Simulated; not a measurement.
# Zn2CaSb2, PBE: a self-consistent calculation at fixed positions

Program: an electronic-structure code (development build), plane waves with its own PAW datasets. The cell is strained, with displaced atoms. It was generated, and needn't be a real material.

## Input

Lengths are in Å, energies in eV and positions fractional. Keys for the starting density, mixing and convergence are left out.

```yaml
crystal:
  lattice:
    - [4.644778, -0.028567, 0.088028]
    - [-2.347129, 4.08121, -0.024847]
    - [0.147948, 0.037198, 7.291752]
  atoms:
    - { symbol: Zn, position: [0.329187, 0.662334, 0.639795] }
    - { symbol: Zn, position: [0.661635, 0.330836, 0.365395] }
    - { symbol: Ca, position: [0.99612, 0.000142, 0.000948] }
    - { symbol: Sb, position: [0.337909, 0.656413, 0.256502] }
    - { symbol: Sb, position: [0.644308, 0.319032, 0.746201] }
kpoints:
  mp_grid: { grid: [5, 5, 3], shift: [0.0, 0.0, 0.0] }
magnetization:
  spin_polarized: false
scf:
  occupations: { method: fermi_dirac, width: 0.0481 }
  lower_state_search: "off"
hamiltonian:
  pseudopotentials: { kind: paw }
  xc: pbe
basis:
  ecutwfc: 420
```

## Result

- Free energy: -21425.9870 eV per cell, -4285.1974 eV per atom (its zero depends on the PAW datasets)
- Energy extrapolated to zero smearing: -21425.9867 eV per cell
- Valence electrons: 64
- k-points at the start of the run: 38
- Spin: not polarised

Electrons near each atom are the smooth valence density's integral over a sphere (radii in Å: Zn 1.40, Ca 1.40, Sb 1.40). The spheres may overlap, only waves up to 11 Å⁻¹ are summed, and the values aren't ionic charges.

| Atom | Electrons |
|---|---|
| Zn 1 | 11.06 |
| Zn 2 | 11.06 |
| Ca 3 | 8.40 |
| Sb 4 | 13.18 |
| Sb 5 | 13.19 |

Long-wave Fourier components of the smooth valence density, as its integral over the cell times exp(-iG·r), in electrons:

| h k l | d, Å | Re | Im |
|---|---|---|---|
| 0 0 1 | 7.287 | -6.64 | 0.19 |
| 0 1 0 | 4.066 | -13.6 | -1.06 |
| 1 -1 0 | 4.053 | -12.3 | 0.32 |
| 1 0 0 | 4.010 | -15.3 | -0.82 |
| 0 0 2 | 3.644 | -16.9 | 0.36 |
| 1 -1 1 | 3.587 | 18.7 | -0.37 |
| 1 0 1 | 3.572 | 8.06 | -0.43 |
| 0 1 1 | 3.567 | 18.3 | 1.16 |
| 0 1 -1 | 3.536 | 6.98 | -0.78 |
| 1 -1 -1 | 3.499 | 6.29 | 0.85 |
| 1 0 -1 | 3.457 | 16.8 | 0.98 |
| 1 0 2 | 2.751 | 3.02 | 0.51 |
| 1 -1 2 | 2.750 | 26.4 | -0.55 |
| 0 1 2 | 2.728 | 27.0 | 0.20 |

This state isn't known to be the ground state.
